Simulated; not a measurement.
# Fe4In2, r2SCAN with spin-orbit coupling: a self-consistent calculation at fixed positions

Program: an electronic-structure code (development build), plane waves with its own PAW datasets. The cell is a known structure type with other elements put in, then strained and with its atoms displaced. It was generated, and needn't be a real material.

## Input

Lengths are in Å, energies in eV and positions fractional. Keys for the starting density, mixing and convergence are left out.

```yaml
crystal:
  lattice:
    - [-0.009797, 3.629576, 3.590251]
    - [3.668177, -0.030788, 3.611242]
    - [3.670489, 3.652878, -0.0331]
  atoms:
    - { symbol: Fe, position: [0.680178, 0.570531, 0.654104], spin: 4, spin_axis: [0.70879, 0.70539, -0.00639] }
    - { symbol: Fe, position: [0.134053, 0.610887, 0.627636], spin: 4, spin_axis: [0.70879, 0.70539, -0.00639] }
    - { symbol: Fe, position: [0.588763, 0.699296, 0.086794], spin: 4, spin_axis: [0.70879, 0.70539, -0.00639] }
    - { symbol: Fe, position: [0.600743, 0.171511, 0.617576], spin: 4, spin_axis: [0.70879, 0.70539, -0.00639] }
    - { symbol: In, position: [0.979418, 0.010326, 0.952205] }
    - { symbol: In, position: [0.291372, 0.221341, 0.221648] }
kpoints:
  mp_grid: { grid: [4, 4, 4], shift: [0.0, 0.5, 0.5] }
magnetization:
  noncollinear: true
  spin_orbit: true
scf:
  occupations: { method: fermi_dirac }
hamiltonian:
  pseudopotentials: { kind: paw_fr }
  xc: r2scan
basis:
  ecutwfc: 500
```

## Result

- Free energy: -29141.0055 eV per cell, -4856.8342 eV per atom (its zero depends on the PAW datasets)
- Energy extrapolated to zero smearing: -29140.9429 eV per cell
- Valence electrons: 90
- k-points at the start of the run: 64
- Spin: spinor wavefunctions
- Total spin moment of the cell: about (7.6, 7.6, -0.1) μB

Electrons near each atom are the smooth valence density's integral over a sphere (radii in Å: Fe 1.40, In 1.40). The spheres may overlap, only waves up to 11 Å⁻¹ are summed, and the values aren't ionic charges. The spin moments are the program's own, under a smooth weight round each atom that overlaps its neighbours', so an atom can show some of a neighbour's spin and they needn't add up to the total.

| Atom | Electrons | Spin moment (x, y, z), μB |
|---|---|---|
| Fe 1 | 15.66 | 1.94, 1.93, -0.02 |
| Fe 2 | 15.60 | 1.94, 1.93, -0.02 |
| Fe 3 | 15.61 | 1.93, 1.92, -0.02 |
| Fe 4 | 15.64 | 1.92, 1.91, -0.02 |
| In 5 | 11.57 | -0.05, -0.05, 0.00 |
| In 6 | 11.53 | -0.05, -0.05, 0.00 |

Long-wave Fourier components of the smooth valence density, as its integral over the cell times exp(-iG·r), in electrons:

| h k l | d, Å | Re | Im |
|---|---|---|---|
| 0 0 1 | 4.237 | -4.39 | 16.1 |
| 0 1 0 | 4.233 | -8.86 | 5.12 |
| 1 0 0 | 4.200 | -11.8 | 9.01 |
| 1 1 1 | 4.185 | -9.91 | -7.04 |
| 0 1 1 | 3.674 | 9.23 | -1.55 |
| 1 0 1 | 3.656 | -9.48 | 4.98 |
| 1 1 0 | 3.617 | -1.69 | 1.48 |
| 1 -1 0 | 2.594 | 8.79 | -4.47 |
| 0 1 -1 | 2.591 | 14.4 | 14.2 |
| 1 1 2 | 2.589 | 12.6 | 6.58 |
| 1 0 -1 | 2.582 | 12.3 | -3.86 |
| 1 2 1 | 2.573 | 12.3 | 2.47 |
| 2 1 1 | 2.553 | 13.3 | 10.6 |
| 0 1 2 | 2.215 | 13.3 | 22.1 |

This state isn't known to be the ground state.
